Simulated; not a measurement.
# Ge2Br2Zn2, HSE06: a self-consistent calculation at fixed positions

Program: an electronic-structure code (development build), plane waves with its own PAW datasets. The cell is a known structure type with other elements put in, at an estimated volume. It was generated, and needn't be a real material.

## Input

Lengths are in Å, energies in eV and positions fractional. Keys for the starting density, mixing and convergence are left out.

```yaml
crystal:
  lattice:
    - [4.308739, 0.0, 0.0]
    - [-2.15437, 3.731482, 0.0]
    - [0.0, 0.0, 9.333829]
  atoms:
    - { symbol: Ge, position: [0.3333, 0.6667, 0.25] }
    - { symbol: Ge, position: [0.6666, 0.3333, 0.75] }
    - { symbol: Br, position: [0.0, 0.0, 0.0] }
    - { symbol: Br, position: [0.0, 0.0, 0.5] }
    - { symbol: Zn, position: [0.3333, 0.6667, 0.75] }
    - { symbol: Zn, position: [0.6666, 0.3333, 0.25] }
kpoints:
  mp_grid: { grid: [3, 3, 1], shift: [0, 0, 0] }
magnetization:
  spin_polarized: false
scf:
  occupations: { method: fermi_dirac }
hamiltonian:
  pseudopotentials: { kind: paw }
  xc: hse06
basis:
  ecutwfc: 420
```

## Result

The hybrid ran on the mesh above. Its free energy and density were then corrected to a 5×5×2 mesh, by adding the change that a PBE run showed between the two meshes.

- Free energy: -20798.4368 eV per cell, -3466.4061 eV per atom (its zero depends on the PAW datasets)
- Valence electrons: 66
- k-points at the start of the run: 4
- Spin: not polarised

Electrons near each atom are the smooth valence density's integral over a sphere (radii in Å: Ge 1.40, Br 1.40, Zn 1.40). The spheres may overlap, only waves up to 11 Å⁻¹ are summed, and the values aren't ionic charges.

| Atom | Electrons |
|---|---|
| Ge 1 | 12.60 |
| Ge 2 | 12.60 |
| Br 3 | 5.91 |
| Br 4 | 5.91 |
| Zn 5 | 11.19 |
| Zn 6 | 11.19 |

Long-wave Fourier components of the smooth valence density, as its integral over the cell times exp(-iG·r), in electrons:

| h k l | d, Å | Re | Im |
|---|---|---|---|
| 0 0 2 | 4.667 | -33.9 | 0.00 |
| 0 1 0 | 3.732 | -11.9 | 0.00 |
| 1 -1 0 | 3.732 | -12.0 | -0.01 |
| 1 0 0 | 3.732 | -12.0 | -0.01 |
| 0 1 1 | 3.465 | 2.13 | 0.00 |
| 0 1 -1 | 3.465 | -2.13 | 0.00 |
| 1 -1 1 | 3.465 | 2.13 | 0.00 |
| 1 -1 -1 | 3.465 | -2.13 | 0.00 |
| 1 0 1 | 3.465 | -2.13 | 0.00 |
| 1 0 -1 | 3.465 | 2.13 | 0.00 |
| 0 1 2 | 2.914 | 23.1 | 0.00 |
| 0 1 -2 | 2.914 | 23.1 | 0.00 |
| 1 -1 2 | 2.914 | 23.1 | 0.01 |
| 1 -1 -2 | 2.914 | 23.1 | 0.01 |

This state isn't known to be the ground state.
